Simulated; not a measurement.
# RbW, a composed functional: a self-consistent calculation at fixed positions

Program: an electronic-structure code (development build), plane waves with its own PAW datasets. The cell is a known structure type with other elements put in, then strained and with its atoms displaced. It was generated, and needn't be a real material.

## Input

Lengths are in Å, energies in eV and positions fractional. Keys for the starting density, mixing and convergence are left out.

```yaml
crystal:
  lattice:
    - [-0.00148, 3.283501, 3.285317]
    - [3.285265, -0.002286, 3.286124]
    - [3.283357, 3.282399, -0.000378]
  atoms:
    - { symbol: Rb, position: [0.050523, 0.991474, 0.949195] }
    - { symbol: W, position: [0.564346, 0.561299, 0.480048] }
kpoints:
  mp_grid: { grid: [5, 5, 5], shift: [0.0, 0.0, 0.0] }
magnetization:
  spin_polarized: false
scf:
  occupations: { method: fermi_dirac }
  lower_state_search: "off"
hamiltonian:
  pseudopotentials: { kind: paw }
  xc: { exchange: rpw86, correlation: pbe }
basis:
  ecutwfc: 420
```

## Result

- Free energy: -13754.2450 eV per cell, -6877.1225 eV per atom (its zero depends on the PAW datasets)
- Energy extrapolated to zero smearing: -13754.0956 eV per cell
- Valence electrons: 23
- k-points at the start of the run: 63
- Spin: not polarised

Electrons near each atom are the smooth valence density's integral over a sphere (radii in Å: Rb 1.40, W 1.40). The spheres may overlap, only waves up to 11 Å⁻¹ are summed, and the values aren't ionic charges.

| Atom | Electrons |
|---|---|
| Rb 1 | 7.57 |
| W 2 | 11.97 |

Long-wave Fourier components of the smooth valence density, as its integral over the cell times exp(-iG·r), in electrons:

| h k l | d, Å | Re | Im |
|---|---|---|---|
| 0 1 0 | 3.795 | -3.09 | 3.67 |
| 1 0 0 | 3.794 | -3.28 | 1.90 |
| 0 0 1 | 3.792 | -3.94 | 0.53 |
| 1 1 1 | 3.792 | -1.84 | 5.85 |
| 1 1 0 | 3.286 | 10.0 | -6.87 |
| 0 1 1 | 3.285 | 12.0 | -0.41 |
| 1 0 1 | 3.284 | 12.2 | -2.19 |
| 1 -1 0 | 2.324 | 7.68 | -1.08 |
| 1 2 1 | 2.323 | 5.28 | -4.21 |
| 0 1 -1 | 2.323 | 7.11 | -3.23 |
| 1 0 -1 | 2.323 | 6.63 | -4.22 |
| 2 1 1 | 2.322 | 5.10 | -5.23 |
| 1 1 2 | 2.321 | 6.96 | -1.66 |
| 1 2 0 | 1.982 | 0.26 | 3.23 |

This state isn't known to be the ground state.
